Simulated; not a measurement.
# Rh2O4, r2SCAN: a self-consistent calculation at fixed positions

Program: an electronic-structure code (development build), plane waves with its own PAW datasets. The cell is a known structure type with other elements put in, at an estimated volume. It was generated, and needn't be a real material.

## Input

Lengths are in Å, energies in eV and positions fractional. Keys for the starting density, mixing and convergence are left out.

```yaml
crystal:
  lattice:
    - [4.43299, 0.0, 0.0]
    - [0.0, 4.43299, 0.0]
    - [0.0, 0.0, 3.060841]
  atoms:
    - { symbol: Rh, position: [0.0, 0.0, 0.0] }
    - { symbol: Rh, position: [0.5, 0.5, 0.5] }
    - { symbol: O, position: [0.3053, 0.3053, 0.0] }
    - { symbol: O, position: [0.1947, 0.8053, 0.5] }
    - { symbol: O, position: [0.6947, 0.6947, 0.0] }
    - { symbol: O, position: [0.8053, 0.1947, 0.5] }
kpoints:
  mp_grid: { grid: [4, 4, 6], shift: [0.0, 0.0, 0.5] }
magnetization:
  spin_polarized: false
scf:
  occupations: { method: fermi_dirac }
  lower_state_search: "off"
hamiltonian:
  pseudopotentials: { kind: paw }
  xc: r2scan
basis:
  ecutwfc: 500
```

## Result

- Free energy: -15100.1988 eV per cell, -2516.6998 eV per atom (its zero depends on the PAW datasets)
- Energy extrapolated to zero smearing: -15100.1447 eV per cell
- Valence electrons: 58
- k-points at the start of the run: 18
- Spin: not polarised

Electrons near each atom are the smooth valence density's integral over a sphere (radii in Å: Rh 1.40, O 0.95). The spheres may overlap, only waves up to 11 Å⁻¹ are summed, and the values aren't ionic charges.

| Atom | Electrons |
|---|---|
| Rh 1 | 17.16 |
| Rh 2 | 17.16 |
| O 3 | 5.78 |
| O 4 | 5.78 |
| O 5 | 5.78 |
| O 6 | 5.78 |

Long-wave Fourier components of the smooth valence density, as its integral over the cell times exp(-iG·r), in electrons:

| h k l | d, Å | Re | Im |
|---|---|---|---|
| 1 1 0 | 3.135 | 23.7 | 0.00 |
| 1 -1 0 | 3.135 | 23.7 | 0.00 |
| 0 1 1 | 2.519 | 12.6 | 0.00 |
| 0 1 -1 | 2.519 | 12.6 | 0.00 |
| 1 0 1 | 2.519 | 12.6 | 0.00 |
| 1 0 -1 | 2.519 | 12.6 | 0.00 |
| 0 2 0 | 2.216 | 4.99 | 0.00 |
| 2 0 0 | 2.216 | 4.99 | 0.00 |
| 1 1 1 | 2.190 | -11.9 | 0.00 |
| 1 1 -1 | 2.190 | -11.9 | 0.00 |
| 1 -1 1 | 2.190 | 11.9 | 0.00 |
| 1 -1 -1 | 2.190 | 11.9 | 0.00 |
| 1 2 0 | 1.982 | 7.21 | 0.00 |
| 1 -2 0 | 1.982 | -7.21 | 0.00 |

This state isn't known to be the ground state.
